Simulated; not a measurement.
# F6TiAg, PBE: a self-consistent calculation at fixed positions

Program: an electronic-structure code (development build), plane waves with its own PAW datasets. The cell is strained, with displaced atoms. It was generated, and needn't be a real material.

## Input

Lengths are in Å, energies in eV and positions fractional. Keys for the starting density, mixing and convergence are left out.

```yaml
crystal:
  lattice:
    - [5.221762, 0.031081, 0.000822]
    - [-2.46236, 4.519562, 0.007744]
    - [-0.14457, -2.987511, 4.866389]
  atoms:
    - { symbol: F, position: [0.594509, 0.450074, 0.731877] }
    - { symbol: F, position: [0.423238, 0.563394, 0.277503] }
    - { symbol: Ti, position: [0.488677, 0.99244, 0.488714] }
    - { symbol: F, position: [0.278537, 0.892974, 0.73437] }
    - { symbol: F, position: [0.718453, 0.113887, 0.265459] }
    - { symbol: F, position: [0.863737, 0.130371, 0.746606] }
    - { symbol: F, position: [0.147679, 0.89048, 0.268303] }
    - { symbol: Ag, position: [0.985284, 0.990386, 0.996681] }
kpoints:
  mp_grid: { grid: [4, 5, 4], shift: [0.5, 0.5, 0.0] }
magnetization:
  spin_polarized: false
scf:
  occupations: { method: fermi_dirac }
  lower_state_search: "off"
hamiltonian:
  pseudopotentials: { kind: paw }
  xc: pbe
basis:
  ecutwfc: 420
```

## Result

- Free energy: -14943.6881 eV per cell, -1867.9610 eV per atom (its zero depends on the PAW datasets)
- Energy extrapolated to zero smearing: -14943.6090 eV per cell
- Valence electrons: 73
- k-points at the start of the run: 40
- Spin: not polarised

Electrons near each atom are the smooth valence density's integral over a sphere (radii in Å: F 0.96, Ti 1.40, Ag 1.40). The spheres may overlap, only waves up to 11 Å⁻¹ are summed, and the values aren't ionic charges.

| Atom | Electrons |
|---|---|
| F 1 | 6.70 |
| F 2 | 6.70 |
| Ti 3 | 12.18 |
| F 4 | 6.69 |
| F 5 | 6.70 |
| F 6 | 6.68 |
| F 7 | 6.72 |
| Ag 8 | 17.88 |

Long-wave Fourier components of the smooth valence density, as the integral over the cell of the density times exp(-iG·r), in electrons:

| h k l | d, Å | Re | Im |
|---|---|---|---|
| 0 0 1 | 4.872 | 2.57 | -0.18 |
| 1 0 0 | 4.383 | 1.02 | 1.08 |
| 0 1 -1 | 4.319 | 1.56 | 0.84 |
| 1 -1 0 | 4.271 | 3.57 | -0.15 |
| 1 0 -1 | 3.900 | 27.6 | 0.82 |
| 0 1 0 | 3.869 | 29.4 | 0.95 |
| 1 -1 1 | 3.779 | 27.2 | 1.66 |
| 1 0 1 | 2.856 | 16.6 | 3.52 |
| 1 -1 -1 | 2.841 | 14.3 | 0.29 |
| 0 1 -2 | 2.832 | 13.4 | -0.21 |
| 1 1 -1 | 2.661 | 5.93 | 2.11 |
| 2 -1 0 | 2.609 | 3.10 | 1.96 |
| 1 -2 1 | 2.573 | 3.23 | -0.04 |
| 1 0 -2 | 2.471 | 7.93 | 0.63 |

This state isn't known to be the ground state.
